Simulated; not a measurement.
# KBrO3, a composed functional: a self-consistent calculation at fixed positions

Program: an electronic-structure code (development build), plane waves with its own PAW datasets. The cell is strained, with displaced atoms. It was generated, and needn't be a real material.

## Input

Lengths are in Å, energies in eV and positions fractional. Keys for the starting density, mixing and convergence are left out.

```yaml
crystal:
  lattice:
    - [4.464738, 0.070293, -0.055107]
    - [0.381568, 4.407623, -0.116358]
    - [0.261163, 0.17972, 4.377792]
  atoms:
    - { symbol: K, position: [0.966139, 0.001042, 0.968202] }
    - { symbol: Br, position: [0.50721, 0.507728, 0.513831] }
    - { symbol: O, position: [0.575385, 0.589858, 0.134511] }
    - { symbol: O, position: [0.128442, 0.604516, 0.604175] }
    - { symbol: O, position: [0.564523, 0.138988, 0.578274] }
kpoints:
  mp_grid: { grid: [3, 3, 3], shift: [0, 0, 0] }
magnetization:
  spin_polarized: false
scf:
  occupations: { method: fermi_dirac }
hamiltonian:
  pseudopotentials: { kind: paw }
  xc:
    exchange: hjs_pbesol
    correlation: pbesol
    exx: { coeff: 0.346, omega: 0.296 }
basis:
  ecutwfc: 420
```

## Result

The hybrid ran on the mesh above. Its free energy and density were then corrected to a 4×4×4 mesh, by adding the change that a PBEsol run showed between the two meshes.

- Free energy: -5967.4308 eV per cell, -1193.4862 eV per atom (its zero depends on the PAW datasets)
- Valence electrons: 34
- k-points at the start of the run: 14
- Spin: not polarised

Electrons near each atom are the smooth valence density's integral over a sphere (radii in Å: K 1.40, Br 1.40, O 0.95). The spheres may overlap, only waves up to 11 Å⁻¹ are summed, and the values aren't ionic charges.

| Atom | Electrons |
|---|---|
| K 1 | 7.87 |
| Br 2 | 7.81 |
| O 3 | 5.69 |
| O 4 | 5.69 |
| O 5 | 5.77 |

Long-wave Fourier components of the smooth valence density, as the integral over the cell of the density times exp(-iG·r), in electrons:

| h k l | d, Å | Re | Im |
|---|---|---|---|
| 1 0 0 | 4.438 | -3.62 | 2.30 |
| 0 1 0 | 4.402 | -2.83 | 2.25 |
| 0 0 1 | 4.384 | -3.01 | 3.47 |
| 1 1 0 | 3.297 | 8.77 | 5.97 |
| 1 0 1 | 3.193 | 8.84 | 7.21 |
| 0 1 1 | 3.130 | 7.29 | 5.14 |
| 0 1 -1 | 3.083 | 3.50 | -0.54 |
| 1 0 -1 | 3.049 | 3.38 | -0.41 |
| 1 -1 0 | 2.978 | 3.29 | 0.14 |
| 1 1 1 | 2.694 | -1.87 | -9.18 |
| 1 1 -1 | 2.579 | 12.1 | -6.42 |
| 1 -1 1 | 2.487 | 11.5 | -3.62 |
| 1 -1 -1 | 2.440 | 10.2 | 7.90 |
| 2 0 0 | 2.219 | 8.46 | -7.49 |

This state isn't known to be the ground state.
